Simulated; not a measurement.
# Fe2As2Mn2, HSE06: a self-consistent calculation at fixed positions

Program: an electronic-structure code (development build), plane waves with its own PAW datasets. The cell matches entry 1526827 of the Crystallography Open Database, at 1.024 times its volume per atom.

## Input

Lengths are in Å, energies in eV and positions fractional. Keys for the starting density, mixing and convergence are left out.

```yaml
crystal:
  lattice:
    - [3.772182, 0.0, 0.0]
    - [0.0, 3.772182, 0.0]
    - [0.0, 0.0, 6.041599]
  atoms:
    - { symbol: Fe, position: [0.0, 0.0, 0.0], spin: 4.0 }
    - { symbol: Fe, position: [0.5, 0.5, 0.0], spin: 4.0 }
    - { symbol: As, position: [0.0, 0.5, 0.746], spin: 0.0 }
    - { symbol: As, position: [0.5, 0.0, 0.254], spin: 0.0 }
    - { symbol: Mn, position: [0.0, 0.5, 0.3293], spin: 4.5 }
    - { symbol: Mn, position: [0.5, 0.0, 0.6707], spin: 4.5 }
kpoints:
  mp_grid: { grid: [5, 5, 3], shift: [0, 0, 0] }
magnetization:
  spin_polarized: true
scf:
  occupations: { method: fermi_dirac }
hamiltonian:
  pseudopotentials: { kind: paw }
  xc: hse06
basis:
  ecutwfc: 420
```

## Result

- Free energy: -26470.4865 eV per cell, -4411.7478 eV per atom (its zero depends on the PAW datasets)
- Energy extrapolated to zero smearing: -26470.4670 eV per cell
- Valence electrons: 92
- k-points at the start of the run: 12
- Spin: collinear
- Total spin moment of the cell: about 3.7 μB

Electrons near each atom are the smooth valence density's integral over a sphere (radii in Å: Fe 1.40, As 1.40, Mn 1.40). The spheres may overlap, only waves up to 11 Å⁻¹ are summed, and the values aren't ionic charges. The spin moments are the program's own, from other spheres that don't overlap.

| Atom | Electrons | Spin moment, μB |
|---|---|---|
| Fe 1 | 16.02 | -2.69 |
| Fe 2 | 16.02 | -2.69 |
| As 3 | 14.58 | 0.02 |
| As 4 | 14.58 | 0.02 |
| Mn 5 | 14.18 | 4.21 |
| Mn 6 | 14.18 | 4.21 |

Long-wave Fourier components of the smooth valence density, as its integral over the cell times exp(-iG·r), in electrons:

| h k l | d, Å | Re | Im |
|---|---|---|---|
| 0 0 1 | 6.042 | 15.6 | 0.00 |
| 0 1 1 | 3.200 | 0.00 | -2.18 |
| 0 1 -1 | 3.200 | 0.00 | 2.18 |
| 1 0 1 | 3.200 | 0.00 | 2.18 |
| 1 0 -1 | 3.200 | 0.00 | -2.18 |
| 0 0 2 | 3.021 | -8.58 | 0.00 |
| 1 1 0 | 2.667 | -16.4 | 0.00 |
| 1 -1 0 | 2.667 | -16.4 | 0.00 |
| 1 1 1 | 2.440 | 29.0 | 0.00 |
| 1 1 -1 | 2.440 | 29.0 | 0.00 |
| 1 -1 1 | 2.440 | 29.0 | 0.00 |
| 1 -1 -1 | 2.440 | 29.0 | 0.00 |
| 0 1 2 | 2.358 | 0.00 | -13.8 |
| 0 1 -2 | 2.358 | 0.00 | 13.8 |

This state isn't known to be the ground state.
